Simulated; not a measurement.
# CN2H4, r2SCAN: a self-consistent calculation at fixed positions

Program: an electronic-structure code (development build), plane waves with its own PAW datasets. The system is an isolated atom, molecule or cluster in a periodic box.

## Input

Lengths are in Å, energies in eV and positions fractional. Keys for the starting density, mixing and convergence are left out.

```yaml
crystal:
  lattice:
    - [14.421584, 0.0, 0.0]
    - [0.0, 11.619805, 0.0]
    - [0.0, 0.0, 12.703942]
  atoms:
    - { symbol: C, position: [0.434261786, 0.478007885, 0.499366581] }
    - { symbol: "N", position: [0.501917144, 0.505009715, 0.563357702] }
    - { symbol: "N", position: [0.590730974, 0.53165215, 0.516557577] }
    - { symbol: H, position: [0.44667927, 0.472078411, 0.417788371] }
    - { symbol: H, position: [0.368028876, 0.458298795, 0.532701727] }
    - { symbol: H, position: [0.631971124, 0.543231637, 0.582211629] }
    - { symbol: H, position: [0.610692209, 0.456768363, 0.481495505] }
kpoints:
  mp_grid: { grid: [1, 1, 1], shift: [0.0, 0.0, 0.0] }
magnetization:
  spin_polarized: false
scf:
  occupations: { method: fermi_dirac }
  lower_state_search: "off"
hamiltonian:
  pseudopotentials: { kind: paw }
  xc: r2scan
basis:
  ecutwfc: 500
```

## Result

- Free energy: -1084.0193 eV per cell, -154.8599 eV per atom (its zero depends on the PAW datasets)
- Energy extrapolated to zero smearing: -1084.0193 eV per cell
- Valence electrons: 18
- k-points at the start of the run: 1
- Spin: not polarised

Electrons near each atom are the smooth valence density's integral over a sphere (radii in Å: C 1.06, N 1.02, H 0.66). The spheres may overlap, only waves up to 11 Å⁻¹ are summed, and the values aren't ionic charges.

| Atom | Electrons |
|---|---|
| C 1 | 4.75 |
| N 2 | 5.33 |
| N 3 | 5.44 |
| H 4 | 0.92 |
| H 5 | 0.90 |
| H 6 | 0.94 |
| H 7 | 0.96 |

Long-wave Fourier components of the smooth valence density, as its integral over the cell times exp(-iG·r), in electrons:

| h k l | d, Å | Re | Im |
|---|---|---|---|
| 1 0 0 | 14.422 | -15.7 | 1.41 |
| 0 0 1 | 12.704 | -16.8 | 2.53 |
| 0 1 0 | 11.620 | -17.2 | 0.30 |
| 1 0 1 | 9.533 | 14.1 | -3.63 |
| 1 0 -1 | 9.533 | 15.2 | 0.93 |
| 1 1 0 | 9.048 | 14.0 | -1.56 |
| 1 -1 0 | 9.048 | 16.0 | -1.10 |
| 0 1 1 | 8.574 | 15.7 | -2.71 |
| 0 1 -1 | 8.574 | 16.3 | 2.16 |
| 1 1 1 | 7.370 | -12.3 | 3.55 |
| 1 1 -1 | 7.370 | -13.8 | -0.59 |
| 1 -1 1 | 7.370 | -14.7 | 3.37 |
| 1 -1 -1 | 7.370 | -15.2 | -1.27 |
| 2 0 0 | 7.211 | 9.98 | -1.96 |

This state isn't known to be the ground state.
